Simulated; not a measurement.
# MoSi2, PBE: a self-consistent calculation at fixed positions

Program: an electronic-structure code (development build), plane waves with its own PAW datasets. The cell is a known structure type with other elements put in, then strained and with its atoms displaced. It was generated, and needn't be a real material.

## Input

Lengths are in Å, energies in eV and positions fractional. Keys for the starting density, mixing and convergence are left out.

```yaml
crystal:
  lattice:
    - [3.675888, -0.003559, -0.007013]
    - [-1.841026, 3.180753, 0.025836]
    - [-0.007158, 0.026317, 3.709095]
  atoms:
    - { symbol: Mo, position: [0.012249, 0.996101, 0.981233] }
    - { symbol: Si, position: [0.37702, 0.643629, 0.506344] }
    - { symbol: Si, position: [0.636646, 0.30044, 0.494291] }
kpoints:
  mp_grid: { grid: [6, 6, 5], shift: [0.5, 0.5, 0.5] }
magnetization:
  spin_polarized: false
scf:
  occupations: { method: fermi_dirac }
  lower_state_search: "off"
hamiltonian:
  pseudopotentials: { kind: paw }
  xc: pbe
basis:
  ecutwfc: 420
```

## Result

- Free energy: -6224.3123 eV per cell, -2074.7708 eV per atom (its zero depends on the PAW datasets)
- Energy extrapolated to zero smearing: -6224.2599 eV per cell
- Valence electrons: 22
- k-points at the start of the run: 90
- Spin: not polarised

Electrons near each atom are the smooth valence density's integral over a sphere (radii in Å: Mo 1.40, Si 1.40). The spheres may overlap, only waves up to 11 Å⁻¹ are summed, and the values aren't ionic charges.

| Atom | Electrons |
|---|---|
| Mo 1 | 12.58 |
| Si 2 | 4.33 |
| Si 3 | 4.33 |

Long-wave Fourier components of the smooth valence density, as its integral over the cell times exp(-iG·r), in electrons:

| h k l | d, Å | Re | Im |
|---|---|---|---|
| 0 0 1 | 3.709 | 5.68 | 1.13 |
| 1 -1 0 | 3.185 | 7.44 | -0.65 |
| 1 0 0 | 3.180 | 6.31 | -0.56 |
| 0 1 0 | 3.179 | 6.97 | -0.04 |
| 0 1 1 | 2.431 | 6.32 | 0.93 |
| 1 -1 -1 | 2.429 | 6.08 | -1.37 |
| 1 0 1 | 2.418 | 6.65 | 0.22 |
| 1 0 -1 | 2.409 | 6.44 | -1.18 |
| 1 -1 1 | 2.404 | 6.04 | 0.08 |
| 0 1 -1 | 2.397 | 6.25 | -0.48 |
| 0 0 2 | 1.854 | 3.64 | 0.86 |
| 2 -1 0 | 1.838 | 3.38 | -0.58 |
| 1 -2 0 | 1.837 | 3.34 | -0.33 |
| 1 1 0 | 1.834 | 3.45 | -0.22 |

This state isn't known to be the ground state.
